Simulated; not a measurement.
# TlFe, HSE06: a self-consistent calculation at fixed positions

Program: an electronic-structure code (development build), plane waves with its own PAW datasets. The cell is a known structure type with other elements put in, at an estimated volume. It was generated, and needn't be a real material.

## Input

Lengths are in Å, energies in eV and positions fractional. Keys for the starting density, mixing and convergence are left out.

```yaml
crystal:
  lattice:
    - [0.0, 2.797524, 2.797524]
    - [2.797524, 0.0, 2.797524]
    - [2.797524, 2.797524, 0.0]
  atoms:
    - { symbol: Tl, position: [0.0, 0.0, 0.0] }
    - { symbol: Fe, position: [0.5, 0.5, 0.5] }
kpoints:
  mp_grid: { grid: [3, 3, 3], shift: [0, 0, 0] }
magnetization:
  spin_polarized: false
scf:
  occupations: { method: fermi_dirac }
hamiltonian:
  pseudopotentials: { kind: paw }
  xc: hse06
basis:
  ecutwfc: 420
```

## Result

The hybrid ran on the mesh above. Its free energy and density were then corrected to a 6×6×6 mesh, by adding the change that a PBE run showed between the two meshes.

- Free energy: -15922.0635 eV per cell, -7961.0318 eV per atom (its zero depends on the PAW datasets)
- Valence electrons: 29
- k-points at the start of the run: 4
- Spin: not polarised

Electrons near each atom are the smooth valence density's integral over a sphere (radii in Å: Tl 1.40, Fe 1.40). The spheres may overlap, only waves up to 11 Å⁻¹ are summed, and the values aren't ionic charges.

| Atom | Electrons |
|---|---|
| Tl 1 | 11.33 |
| Fe 2 | 15.27 |

Long-wave Fourier components of the smooth valence density, as its integral over the cell times exp(-iG·r), in electrons:

| h k l | d, Å | Re | Im |
|---|---|---|---|
| 0 0 1 | 3.230 | -4.49 | 0.00 |
| 0 1 0 | 3.230 | -4.49 | 0.00 |
| 1 0 0 | 3.230 | -4.49 | 0.00 |
| 1 1 1 | 3.230 | -4.49 | 0.00 |
| 0 1 1 | 2.797 | 17.3 | 0.00 |
| 1 0 1 | 2.797 | 17.3 | 0.00 |
| 1 1 0 | 2.797 | 17.3 | 0.00 |
| 0 1 -1 | 1.978 | 12.2 | 0.00 |
| 1 0 -1 | 1.978 | 12.2 | 0.00 |
| 1 1 2 | 1.978 | 12.2 | 0.00 |
| 1 2 1 | 1.978 | 12.2 | 0.00 |
| 1 -1 0 | 1.978 | 12.2 | 0.00 |
| 2 1 1 | 1.978 | 12.2 | 0.00 |
| 0 1 2 | 1.687 | -4.41 | 0.00 |

A later search on this cell and these settings reached a state 390 meV per atom lower, so the state above isn't the ground state.
